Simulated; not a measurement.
# Nb2MnBa3O9, a composed functional: a self-consistent calculation at fixed positions

Program: an electronic-structure code (development build), plane waves with its own PAW datasets. The cell is disordered. It was generated, and needn't be a real material.

## Input

Lengths are in Å, energies in eV and positions fractional. Keys for the starting density, mixing and convergence are left out.

```yaml
crystal:
  lattice:
    - [6.453602, -1.775326, -0.849344]
    - [0.609976, 6.231721, 0.326246]
    - [0.583297, 1.640367, 5.804118]
  atoms:
    - { symbol: Nb, position: [0.023749, 0.447122, 0.259021] }
    - { symbol: Nb, position: [0.932396, 0.89531, 0.228383] }
    - { symbol: Mn, position: [0.570735, 0.869907, 0.763706] }
    - { symbol: Ba, position: [0.440523, 0.912201, 0.217421] }
    - { symbol: Ba, position: [0.272176, 0.422406, 0.848831] }
    - { symbol: Ba, position: [0.582781, 0.366623, 0.446879] }
    - { symbol: O, position: [0.876078, 0.983321, 0.648276] }
    - { symbol: O, position: [0.816165, 0.344573, 0.827003] }
    - { symbol: O, position: [0.743103, 0.710849, 0.598] }
    - { symbol: O, position: [0.264131, 0.084501, 0.658097] }
    - { symbol: O, position: [0.190575, 0.864894, 0.543572] }
    - { symbol: O, position: [0.191669, 0.134642, 0.3492] }
    - { symbol: O, position: [0.13563, 0.986788, 0.91124] }
    - { symbol: O, position: [0.021868, 0.721685, 0.756076] }
    - { symbol: O, position: [0.668946, 0.324752, 0.049536] }
kpoints:
  mp_grid: { grid: [3, 3, 3], shift: [0.0, 0.0, 0.0] }
magnetization:
  spin_polarized: false
scf:
  occupations: { method: methfessel_paxton, width: 0.0213 }
  lower_state_search: "off"
hamiltonian:
  pseudopotentials: { kind: paw }
  xc:
    exchange: { pbe: { weight: 1.0, kappa: 1.221, mu: 0.2354 } }
    correlation: { pbe: { weight: 1.0, beta: 0.0528 } }
basis:
  ecutwfc: 420
```

## Result

- Free energy: -36103.1414 eV per cell, -2406.8761 eV per atom (its zero depends on the PAW datasets)
- Energy extrapolated to zero smearing: -36103.1415 eV per cell
- Valence electrons: 125
- k-points at the start of the run: 14
- Spin: not polarised

Electrons near each atom are the smooth valence density's integral over a sphere (radii in Å: Nb 1.40, Mn 1.40, Ba 1.40, O 0.95). The spheres may overlap, only waves up to 11 Å⁻¹ are summed, and the values aren't ionic charges.

| Atom | Electrons |
|---|---|
| Nb 1 | 11.03 |
| Nb 2 | 10.98 |
| Mn 3 | 14.17 |
| Ba 4 | 7.52 |
| Ba 5 | 7.48 |
| Ba 6 | 7.51 |
| O 7 | 5.35 |
| O 8 | 5.37 |
| O 9 | 5.45 |
| O 10 | 5.48 |
| O 11 | 5.50 |
| O 12 | 5.60 |
| O 13 | 5.50 |
| O 14 | 5.37 |
| O 15 | 5.47 |

Long-wave Fourier components of the smooth valence density, as its integral over the cell times exp(-iG·r), in electrons:

| h k l | d, Å | Re | Im |
|---|---|---|---|
| 1 0 0 | 6.636 | 9.95 | 0.89 |
| 0 1 0 | 5.854 | 17.5 | 7.39 |
| 0 0 1 | 5.718 | -5.64 | 9.69 |
| 0 1 1 | 4.950 | -15.9 | 1.83 |
| 1 -1 0 | 4.762 | 3.19 | -9.44 |
| 1 0 -1 | 4.433 | 3.77 | 12.8 |
| 1 -1 -1 | 4.330 | -3.77 | 3.98 |
| 1 0 1 | 4.237 | -4.18 | -9.55 |
| 1 1 0 | 4.093 | -6.76 | -6.23 |
| 1 1 1 | 3.683 | 5.39 | -1.70 |
| 0 1 -1 | 3.564 | 5.61 | -13.4 |
| 2 0 0 | 3.318 | 2.31 | -12.6 |
| 1 -1 1 | 3.227 | -13.4 | 6.23 |
| 2 -1 0 | 3.095 | 0.12 | -13.4 |

This state isn't known to be the ground state.
